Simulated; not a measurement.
# O8Mo2Cu2, a composed functional: a self-consistent calculation at fixed positions

Program: an electronic-structure code (development build), plane waves with its own PAW datasets. The cell matches entry 1535336 of the Crystallography Open Database, at 1.017 times its volume per atom.

## Input

Lengths are in Å, energies in eV and positions fractional. Keys for the starting density, mixing and convergence are left out.

```yaml
crystal:
  lattice:
    - [4.763877, 0.0, 0.0]
    - [-0.21827, 4.895189, 0.0]
    - [-0.924192, 0.065223, 5.824238]
  atoms:
    - { symbol: O, position: [0.7872, 0.5738, 0.3783] }
    - { symbol: O, position: [0.2128, 0.4262, 0.6217] }
    - { symbol: Mo, position: [0.03598, 0.25649, 0.32487] }
    - { symbol: Mo, position: [0.96402, 0.74351, 0.67513] }
    - { symbol: O, position: [0.2202, 0.953, 0.4055] }
    - { symbol: O, position: [0.7798, 0.047, 0.5945] }
    - { symbol: Cu, position: [0.48962, 0.24404, 0.84441] }
    - { symbol: Cu, position: [0.51038, 0.75596, 0.15559] }
    - { symbol: O, position: [0.2496, 0.4282, 0.1465] }
    - { symbol: O, position: [0.7504, 0.5718, 0.8535] }
    - { symbol: O, position: [0.7348, 0.1009, 0.1212] }
    - { symbol: O, position: [0.2652, 0.8991, 0.8788] }
kpoints:
  mp_grid: { grid: [4, 4, 3], shift: [0.5, 0.5, 0.0] }
magnetization:
  spin_polarized: false
scf:
  occupations: { method: fermi_dirac }
  lower_state_search: "off"
hamiltonian:
  pseudopotentials: { kind: paw }
  xc: { exchange: r2scan, correlation: pbesol }
basis:
  ecutwfc: 500
```

## Result

- Free energy: -27779.6194 eV per cell, -2314.9683 eV per atom (its zero depends on the PAW datasets)
- Energy extrapolated to zero smearing: -27779.5499 eV per cell
- Valence electrons: 114
- k-points at the start of the run: 24
- Spin: not polarised

Electrons near each atom are the smooth valence density's integral over a sphere (radii in Å: O 0.95, Mo 1.40, Cu 1.40). The spheres may overlap, only waves up to 11 Å⁻¹ are summed, and the values aren't ionic charges.

| Atom | Electrons |
|---|---|
| O 1 | 5.78 |
| O 2 | 5.78 |
| Mo 3 | 13.86 |
| Mo 4 | 13.86 |
| O 5 | 5.76 |
| O 6 | 5.76 |
| Cu 7 | 18.78 |
| Cu 8 | 18.78 |
| O 9 | 5.79 |
| O 10 | 5.79 |
| O 11 | 5.77 |
| O 12 | 5.77 |

Long-wave Fourier components of the smooth valence density, as the integral over the cell of the density times exp(-iG·r), in electrons:

| h k l | d, Å | Re | Im |
|---|---|---|---|
| 0 0 1 | 5.824 | 6.57 | 0.00 |
| 0 1 0 | 4.895 | 0.07 | 0.00 |
| 1 0 0 | 4.701 | -9.60 | 0.00 |
| 1 0 -1 | 3.974 | -28.1 | 0.00 |
| 0 1 1 | 3.768 | 7.05 | 0.00 |
| 0 1 -1 | 3.727 | -7.21 | 0.00 |
| 1 -1 0 | 3.464 | 2.95 | 0.00 |
| 1 0 1 | 3.407 | -29.5 | 0.00 |
| 1 1 0 | 3.321 | -8.42 | 0.00 |
| 1 -1 -1 | 3.153 | -41.6 | 0.00 |
| 1 1 -1 | 3.022 | 36.0 | 0.00 |
| 0 0 2 | 2.912 | -17.5 | 0.00 |
| 1 -1 1 | 2.829 | 32.2 | 0.00 |
| 1 1 1 | 2.765 | -30.6 | 0.00 |

This state isn't known to be the ground state.
